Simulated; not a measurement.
# Ag4O4Ni2, r2SCAN: a self-consistent calculation at fixed positions

Program: an electronic-structure code (development build), plane waves with its own PAW datasets. The cell matches entry 1528977 of the Crystallography Open Database, at 0.990 times its volume per atom.

## Input

Lengths are in Å, energies in eV and positions fractional. Keys for the starting density, mixing and convergence are left out.

```yaml
crystal:
  lattice:
    - [1.45261564, -0.83866888, 16.00806455]
    - [-1.45261564, 0.83866888, 8.00403228]
    - [1.45261564, 2.51600663, 0.0]
  atoms:
    - { symbol: Ag, position: [0.2137, 0.2137, 0.0] }
    - { symbol: Ag, position: [0.7137, 0.2137, 0.5] }
    - { symbol: Ag, position: [0.2863, 0.7863, 0.5] }
    - { symbol: Ag, position: [0.7863, 0.7863, 0.0] }
    - { symbol: O, position: [0.3762, 0.3762, 0.0] }
    - { symbol: O, position: [0.8762, 0.3762, 0.5] }
    - { symbol: O, position: [0.1238, 0.6238, 0.5] }
    - { symbol: O, position: [0.6238, 0.6238, 0.0] }
    - { symbol: Ni, position: [0.0, 0.0, 0.0] }
    - { symbol: Ni, position: [0.5, 0.0, 0.5] }
kpoints:
  mp_grid: { grid: [4, 7, 6], shift: [0.0, 0.0, 0.0] }
magnetization:
  spin_polarized: true
scf:
  occupations: { method: tetrahedron }
hamiltonian:
  pseudopotentials: { kind: paw }
  xc: r2scan
basis:
  ecutwfc: 500
```

## Result

- Free energy: -44376.3323 eV per cell, -4437.6332 eV per atom (its zero depends on the PAW datasets)
- Valence electrons: 136
- k-points at the start of the run: 60
- Spin: collinear
- Total spin moment of the cell: about 2.2 μB

Electrons near each atom are the smooth valence density's integral over a sphere (radii in Å: Ag 1.40, O 0.95, Ni 1.38). The spheres may overlap, only waves up to 11 Å⁻¹ are summed, and the values aren't ionic charges. The spin moments are the program's own, from other spheres that don't overlap.

| Atom | Electrons | Spin moment, μB |
|---|---|---|
| Ag 1 | 18.08 | 0.00 |
| Ag 2 | 18.08 | 0.00 |
| Ag 3 | 18.08 | 0.00 |
| Ag 4 | 18.08 | 0.00 |
| O 5 | 5.67 | -0.01 |
| O 6 | 5.67 | -0.01 |
| O 7 | 5.67 | -0.01 |
| O 8 | 5.67 | -0.01 |
| Ni 9 | 18.28 | 1.05 |
| Ni 10 | 18.28 | 1.05 |

Long-wave Fourier components of the smooth valence density, as its integral over the cell times exp(-iG·r), in electrons:

| h k l | d, Å | Re | Im |
|---|---|---|---|
| 2 1 0 | 8.004 | 5.18 | 0.00 |
| 4 2 0 | 4.002 | 17.4 | 0.00 |
| 6 3 0 | 2.668 | 53.6 | 0.00 |
| 1 0 1 | 2.502 | 23.3 | 0.00 |
| 1 0 -1 | 2.502 | 23.3 | 0.00 |
| 0 1 0 | 2.502 | 23.3 | 0.00 |
| 1 1 -1 | 2.462 | -14.0 | 0.00 |
| 1 1 1 | 2.462 | -14.0 | 0.00 |
| 2 0 0 | 2.462 | -14.0 | 0.00 |
| 3 1 -1 | 2.320 | 33.5 | 0.00 |
| 3 1 1 | 2.320 | 33.5 | 0.00 |
| 2 2 0 | 2.320 | 33.5 | 0.00 |
| 3 2 -1 | 2.229 | 67.9 | 0.00 |
| 3 2 1 | 2.229 | 67.9 | 0.00 |

This state isn't known to be the ground state.
